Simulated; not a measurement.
# Ce2Cu2Ga6, PBE: a self-consistent calculation at fixed positions

Program: an electronic-structure code (development build), plane waves with its own PAW datasets. The cell is a slab in vacuum. It was generated, and needn't be a real material.

## Input

Lengths are in Å, energies in eV and positions fractional. Keys for the starting density, mixing and convergence are left out.

```yaml
crystal:
  lattice:
    - [6.167969, 0.0, 0.0]
    - [1.455279, 4.085797, 0.0]
    - [0.0, 0.0, 15.117349]
  atoms:
    - { symbol: Ce, position: [0.951549, 0.001207, 0.22856] }
    - { symbol: Ce, position: [0.21777, 0.796747, 0.473143] }
    - { symbol: Cu, position: [0.032578, 0.451241, 0.075713] }
    - { symbol: Cu, position: [0.328106, 0.26767, 0.322855] }
    - { symbol: Ga, position: [0.26171, 0.893733, 0.038182] }
    - { symbol: Ga, position: [0.548812, 0.649474, 0.283183] }
    - { symbol: Ga, position: [0.37985, 0.285635, 0.159427] }
    - { symbol: Ga, position: [0.692662, 0.050425, 0.414541] }
    - { symbol: Ga, position: [0.620417, 0.653529, 0.129213] }
    - { symbol: Ga, position: [0.911061, 0.464184, 0.37148] }
kpoints:
  mp_grid: { grid: [3, 5, 1], shift: [0.0, 0.5, 0.0] }
magnetization:
  spin_polarized: false
scf:
  occupations: { method: fermi_dirac }
  lower_state_search: "off"
hamiltonian:
  pseudopotentials: { kind: paw }
  xc: pbe
basis:
  ecutwfc: 420
```

## Result

- Free energy: -49099.8090 eV per cell, -4909.9809 eV per atom (its zero depends on the PAW datasets)
- Energy extrapolated to zero smearing: -49099.4781 eV per cell
- Valence electrons: 140
- k-points at the start of the run: 8
- Spin: not polarised

Electrons near each atom are the smooth valence density's integral over a sphere (radii in Å: Ce 1.40, Cu 1.40, Ga 1.40). The spheres may overlap, only waves up to 11 Å⁻¹ are summed, and the values aren't ionic charges.

| Atom | Electrons |
|---|---|
| Ce 1 | 9.32 |
| Ce 2 | 9.29 |
| Cu 3 | 18.48 |
| Cu 4 | 18.63 |
| Ga 5 | 11.89 |
| Ga 6 | 12.20 |
| Ga 7 | 12.14 |
| Ga 8 | 12.04 |
| Ga 9 | 12.23 |
| Ga 10 | 12.25 |

Long-wave Fourier components of the smooth valence density, as its integral over the cell times exp(-iG·r), in electrons:

| h k l | d, Å | Re | Im |
|---|---|---|---|
| 0 0 1 | 15.117 | 4.32 | -90.1 |
| 0 0 2 | 7.559 | -1.51 | -0.46 |
| 1 0 0 | 5.810 | -3.71 | -15.9 |
| 1 0 1 | 5.424 | 1.41 | -1.80 |
| 1 0 -1 | 5.424 | 10.8 | -21.8 |
| 0 0 3 | 5.039 | 13.0 | -35.9 |
| 1 0 2 | 4.607 | 11.0 | -11.2 |
| 1 0 -2 | 4.607 | 27.2 | -3.54 |
| 0 1 0 | 4.086 | -15.1 | -7.16 |
| 1 1 0 | 4.040 | -22.0 | -7.79 |
| 0 1 1 | 3.944 | -23.0 | 20.2 |
| 0 1 -1 | 3.944 | 0.03 | -8.45 |
| 1 1 1 | 3.903 | -9.63 | 1.42 |
| 1 1 -1 | 3.903 | -5.01 | -35.3 |

This state isn't known to be the ground state.
